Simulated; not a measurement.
# Bi7CdTi4, PBE: a self-consistent calculation at fixed positions

Program: an electronic-structure code (development build), plane waves with its own PAW datasets. The cell is a crystal's, with a point defect. It was generated, and needn't be a real material.

## Input

Lengths are in Å, energies in eV and positions fractional. Keys for the starting density, mixing and convergence are left out.

```yaml
crystal:
  lattice:
    - [-5.955215, 0.134663, 0.032457]
    - [2.922753, -0.147682, 10.020203]
    - [2.857138, 5.151072, -0.058761]
  atoms:
    - { symbol: Bi, position: [0.040625, 0.087556, 0.240335] }
    - { symbol: Bi, position: [0.219723, 0.416457, 0.259097] }
    - { symbol: Bi, position: [0.946905, 0.908933, 0.75531] }
    - { symbol: Bi, position: [0.79931, 0.595101, 0.743877] }
    - { symbol: Bi, position: [0.46043, 0.256915, 0.914287] }
    - { symbol: Cd, position: [0.776972, 0.249595, 0.582974] }
    - { symbol: Bi, position: [0.541956, 0.750337, 0.092997] }
    - { symbol: Bi, position: [0.205244, 0.752623, 0.41757] }
    - { symbol: Ti, position: [0.504299, 0.995678, 0.243865] }
    - { symbol: Ti, position: [0.767949, 0.511087, 0.260007] }
    - { symbol: Ti, position: [0.48302, 0.99725, 0.737761] }
    - { symbol: Ti, position: [0.248032, 0.503355, 0.75048] }
kpoints:
  mp_grid: { grid: [4, 2, 4], shift: [0.0, 0.5, 0.0] }
magnetization:
  spin_polarized: false
scf:
  occupations: { method: fermi_dirac }
  lower_state_search: "off"
hamiltonian:
  pseudopotentials: { kind: paw }
  xc: pbe
basis:
  ecutwfc: 420
```

## Result

- Free energy: -105030.0971 eV per cell, -8752.5081 eV per atom (its zero depends on the PAW datasets)
- Energy extrapolated to zero smearing: -105029.9451 eV per cell
- Valence electrons: 173
- k-points at the start of the run: 16
- Spin: not polarised

Electrons near each atom are the smooth valence density's integral over a sphere (radii in Å: Bi 1.40, Cd 1.40, Ti 1.40). The spheres may overlap, only waves up to 11 Å⁻¹ are summed, and the values aren't ionic charges.

| Atom | Electrons |
|---|---|
| Bi 1 | 12.81 |
| Bi 2 | 12.82 |
| Bi 3 | 12.83 |
| Bi 4 | 12.85 |
| Bi 5 | 12.83 |
| Cd 6 | 18.68 |
| Bi 7 | 12.87 |
| Bi 8 | 12.88 |
| Ti 9 | 10.71 |
| Ti 10 | 10.71 |
| Ti 11 | 10.71 |
| Ti 12 | 10.69 |

Long-wave Fourier components of the smooth valence density, as its integral over the cell times exp(-iG·r), in electrons:

| h k l | d, Å | Re | Im |
|---|---|---|---|
| 0 1 0 | 10.035 | -0.27 | -2.53 |
| 0 0 1 | 5.214 | -6.28 | 2.37 |
| 1 0 0 | 5.102 | -6.71 | 5.56 |
| 1 -1 0 | 5.098 | -12.4 | -0.28 |
| 0 2 0 | 5.018 | 7.17 | -0.05 |
| 1 0 -1 | 4.936 | -4.05 | -5.70 |
| 1 -1 -1 | 4.894 | 11.9 | 3.87 |
| 0 1 -1 | 4.658 | -1.13 | 4.49 |
| 0 1 1 | 4.596 | 3.95 | 4.33 |
| 1 1 0 | 4.145 | 0.06 | 1.37 |
| 1 -2 0 | 4.138 | -5.63 | -4.96 |
| 1 1 -1 | 4.075 | 1.49 | -2.34 |
| 1 -2 -1 | 4.006 | -6.93 | 5.09 |
| 0 2 -1 | 3.646 | 5.32 | 4.19 |

This state isn't known to be the ground state.
